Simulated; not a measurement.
# La8Au4, r2SCAN: a self-consistent calculation at fixed positions

Program: an electronic-structure code (development build), plane waves with its own PAW datasets. The cell is a known structure type with other elements put in, then strained and with its atoms displaced. It was generated, and needn't be a real material.

## Input

Lengths are in Å, energies in eV and positions fractional. Keys for the starting density, mixing and convergence are left out.

```yaml
crystal:
  lattice:
    - [2.329715, 4.083208, 0.004442]
    - [-2.360346, 4.100887, 0.003242]
    - [0.004354, 0.016098, 17.103818]
  atoms:
    - { symbol: La, position: [0.006023, 0.999915, 0.008537] }
    - { symbol: La, position: [0.945505, 0.009832, 0.496965] }
    - { symbol: La, position: [0.338456, 0.33285, 0.107563] }
    - { symbol: La, position: [0.672066, 0.687639, 0.612693] }
    - { symbol: La, position: [0.293113, 0.328309, 0.397548] }
    - { symbol: La, position: [0.669693, 0.67616, 0.881553] }
    - { symbol: Au, position: [0.344925, 0.352973, 0.66289] }
    - { symbol: Au, position: [0.68777, 0.634883, 0.159101] }
    - { symbol: Au, position: [0.368173, 0.325254, 0.8453] }
    - { symbol: Au, position: [0.669292, 0.649466, 0.343667] }
    - { symbol: La, position: [0.010671, 0.011528, 0.245869] }
    - { symbol: La, position: [0.976993, 0.031167, 0.746879] }
kpoints:
  mp_grid: { grid: [5, 5, 1], shift: [0.5, 0.0, 0.0] }
magnetization:
  spin_polarized: false
scf:
  occupations: { method: fermi_dirac }
  lower_state_search: "off"
hamiltonian:
  pseudopotentials: { kind: paw }
  xc: r2scan
basis:
  ecutwfc: 500
```

## Result

- Free energy: -102774.4279 eV per cell, -8564.5357 eV per atom (its zero depends on the PAW datasets)
- Energy extrapolated to zero smearing: -102774.2138 eV per cell
- Valence electrons: 164
- k-points at the start of the run: 13
- Spin: not polarised

Electrons near each atom are the smooth valence density's integral over a sphere (radii in Å: La 1.40, Au 1.40). The spheres may overlap, only waves up to 11 Å⁻¹ are summed, and the values aren't ionic charges.

| Atom | Electrons |
|---|---|
| La 1 | 8.35 |
| La 2 | 8.39 |
| La 3 | 8.49 |
| La 4 | 8.44 |
| La 5 | 8.47 |
| La 6 | 8.45 |
| Au 7 | 18.10 |
| Au 8 | 18.10 |
| Au 9 | 18.11 |
| Au 10 | 18.05 |
| La 11 | 8.27 |
| La 12 | 8.33 |

Long-wave Fourier components of the smooth valence density, as its integral over the cell times exp(-iG·r), in electrons:

| h k l | d, Å | Re | Im |
|---|---|---|---|
| 0 0 1 | 17.104 | 0.12 | 0.44 |
| 0 0 2 | 8.552 | -22.0 | -0.60 |
| 0 0 3 | 5.701 | -1.44 | -4.06 |
| 0 0 4 | 4.276 | -38.2 | 2.82 |
| 1 1 0 | 4.092 | -12.9 | 1.34 |
| 0 1 0 | 4.082 | -20.4 | -3.52 |
| 1 0 0 | 4.056 | -17.4 | 5.39 |
| 1 1 1 | 3.981 | -31.5 | 1.05 |
| 1 1 -1 | 3.978 | 34.3 | -1.89 |
| 0 1 1 | 3.971 | 26.4 | 0.39 |
| 0 1 -1 | 3.970 | -26.1 | -3.57 |
| 1 0 1 | 3.948 | 24.6 | -7.14 |
| 1 0 -1 | 3.945 | -26.9 | 4.48 |
| 1 1 2 | 3.694 | 6.80 | 0.59 |

This state isn't known to be the ground state.
